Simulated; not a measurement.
# Pr2Co4B4, a composed functional: a self-consistent calculation at fixed positions

Program: an electronic-structure code (development build), plane waves with its own PAW datasets. The cell is a slab in vacuum. It was generated, and needn't be a real material.

## Input

Lengths are in Å, energies in eV and positions fractional. Keys for the starting density, mixing and convergence are left out.

```yaml
crystal:
  lattice:
    - [5.494885, 0.0, 0.0]
    - [1.059541, -3.248152, 0.0]
    - [0.0, 0.0, 23.6845066]
  atoms:
    - { symbol: Pr, position: [0.163306, 0.895762, 0.45182779] }
    - { symbol: Pr, position: [0.414471, 0.758065, 0.60103138] }
    - { symbol: Co, position: [0.632274, 0.18929, 0.412134] }
    - { symbol: Co, position: [0.852059, 0.023551, 0.56580268] }
    - { symbol: Co, position: [0.721779, 0.624547, 0.4895624] }
    - { symbol: Co, position: [0.986164, 0.477042, 0.6411156] }
    - { symbol: B, position: [0.264132, 0.351516, 0.3588844] }
    - { symbol: B, position: [0.526568, 0.229412, 0.50634051] }
    - { symbol: B, position: [0.848506, 0.592315, 0.39658818] }
    - { symbol: B, position: [0.064679, 0.41338, 0.54312883] }
kpoints:
  mp_grid: { grid: [4, 6, 1], shift: [0.5, 0.5, 0.0] }
magnetization:
  spin_polarized: false
scf:
  occupations: { method: fermi_dirac }
  lower_state_search: standard
hamiltonian:
  pseudopotentials: { kind: paw }
  xc: { exchange: r2scan, correlation: pbesol }
efield:
  axis: 3
  dipole_correction: true
basis:
  ecutwfc: 500
```

## Result

- Free energy: -35080.5050 eV per cell, -3508.0505 eV per atom (its zero depends on the PAW datasets)
- Energy extrapolated to zero smearing: -35080.1752 eV per cell
- Valence electrons: 106
- k-points at the start of the run: 12
- Spin: not polarised

Electrons near each atom are the smooth valence density's integral over a sphere (radii in Å: Pr 1.40, Co 1.39, B 1.15). The spheres may overlap, only waves up to 11 Å⁻¹ are summed, and the values aren't ionic charges.

| Atom | Electrons |
|---|---|
| Pr 1 | 10.50 |
| Pr 2 | 10.45 |
| Co 3 | 16.85 |
| Co 4 | 16.99 |
| Co 5 | 17.20 |
| Co 6 | 16.34 |
| B 7 | 2.12 |
| B 8 | 2.81 |
| B 9 | 2.59 |
| B 10 | 2.74 |

Long-wave Fourier components of the smooth valence density, as its integral over the cell times exp(-iG·r), in electrons:

| h k l | d, Å | Re | Im |
|---|---|---|---|
| 0 0 1 | 23.684 | -90.0 | 10.5 |
| 0 0 2 | 11.842 | 51.0 | -12.4 |
| 0 0 3 | 7.895 | -9.91 | 3.96 |
| 0 0 4 | 5.921 | -15.3 | 8.48 |
| 1 0 0 | 5.224 | 9.21 | 26.1 |
| 1 0 1 | 5.101 | -4.32 | -9.98 |
| 1 0 -1 | 5.101 | -6.53 | -39.2 |
| 1 0 2 | 4.780 | -4.45 | -0.23 |
| 1 0 -2 | 4.780 | -0.75 | 40.7 |
| 0 0 5 | 4.737 | 19.6 | -15.8 |
| 1 0 3 | 4.357 | 9.32 | 1.57 |
| 1 0 -3 | 4.357 | 6.30 | -28.9 |
| 0 0 6 | 3.947 | -10.7 | 13.2 |
| 1 0 4 | 3.917 | -4.94 | 2.05 |

This state isn't known to be the ground state.
